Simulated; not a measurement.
# K4P4Na2In2, PBEsol: a self-consistent calculation at fixed positions

Program: an electronic-structure code (development build), plane waves with its own PAW datasets. The cell matches entry 8104515 of the Crystallography Open Database, at 0.992 times its volume per atom.

## Input

Lengths are in Å, energies in eV and positions fractional. Keys for the starting density, mixing and convergence are left out.

```yaml
crystal:
  lattice:
    - [-3.31493832, 7.42673825, 3.30416857]
    - [3.31493832, -7.42673825, 3.30416857]
    - [3.31493832, 7.42673825, -3.30416857]
  atoms:
    - { symbol: K, position: [0.82266, 0.23794, 0.0606] }
    - { symbol: K, position: [0.17734, 0.76206, 0.9394] }
    - { symbol: K, position: [0.67734, 0.73794, 0.41528] }
    - { symbol: K, position: [0.32266, 0.26206, 0.58472] }
    - { symbol: P, position: [0.59868, 0.21418, 0.81286] }
    - { symbol: P, position: [0.40132, 0.78582, 0.18714] }
    - { symbol: P, position: [0.90132, 0.71418, 0.6155] }
    - { symbol: P, position: [0.09868, 0.28582, 0.3845] }
    - { symbol: Na, position: [0.25, 0.25, 0.0] }
    - { symbol: Na, position: [0.75, 0.75, 0.0] }
    - { symbol: In, position: [0.75, 0.25, 0.5] }
    - { symbol: In, position: [0.25, 0.75, 0.5] }
kpoints:
  mp_grid: { grid: [3, 4, 3], shift: [0.5, 0.0, 0.0] }
magnetization:
  spin_polarized: false
scf:
  occupations: { method: fermi_dirac }
  lower_state_search: "off"
hamiltonian:
  pseudopotentials: { kind: paw }
  xc: pbesol
basis:
  ecutwfc: 420
```

## Result

- Free energy: -23032.0241 eV per cell, -1919.3353 eV per atom (its zero depends on the PAW datasets)
- Energy extrapolated to zero smearing: -23032.0239 eV per cell
- Valence electrons: 100
- k-points at the start of the run: 19
- Spin: not polarised

Electrons near each atom are the smooth valence density's integral over a sphere (radii in Å: K 1.40, P 1.39, Na 1.40, In 1.40). The spheres may overlap, only waves up to 11 Å⁻¹ are summed, and the values aren't ionic charges.

| Atom | Electrons |
|---|---|
| K 1 | 7.84 |
| K 2 | 7.84 |
| K 3 | 7.84 |
| K 4 | 7.84 |
| P 5 | 4.39 |
| P 6 | 4.39 |
| P 7 | 4.39 |
| P 8 | 4.39 |
| Na 9 | 8.36 |
| Na 10 | 8.36 |
| In 11 | 11.55 |
| In 12 | 11.55 |

Long-wave Fourier components of the smooth valence density, as its integral over the cell times exp(-iG·r), in electrons:

| h k l | d, Å | Re | Im |
|---|---|---|---|
| 1 -1 1 | 7.427 | 26.5 | 0.00 |
| 0 0 1 | 6.054 | -7.91 | 0.00 |
| 1 -1 0 | 6.054 | -7.91 | 0.00 |
| 1 -1 2 | 3.967 | -4.55 | 0.00 |
| 2 -2 1 | 3.967 | -4.55 | 0.00 |
| 0 1 -2 | 3.960 | 8.59 | 0.00 |
| 1 0 1 | 3.960 | 8.59 | 0.00 |
| 1 -2 1 | 3.960 | -8.59 | 0.00 |
| 2 -1 0 | 3.960 | -8.59 | 0.00 |
| 2 -2 2 | 3.713 | 17.5 | 0.00 |
| 1 -1 -1 | 3.315 | 0.57 | 0.00 |
| 1 1 -1 | 3.304 | 0.82 | 0.00 |
| 0 0 2 | 3.027 | 38.7 | 0.00 |
| 2 -2 0 | 3.027 | 38.7 | 0.00 |

This state isn't known to be the ground state.
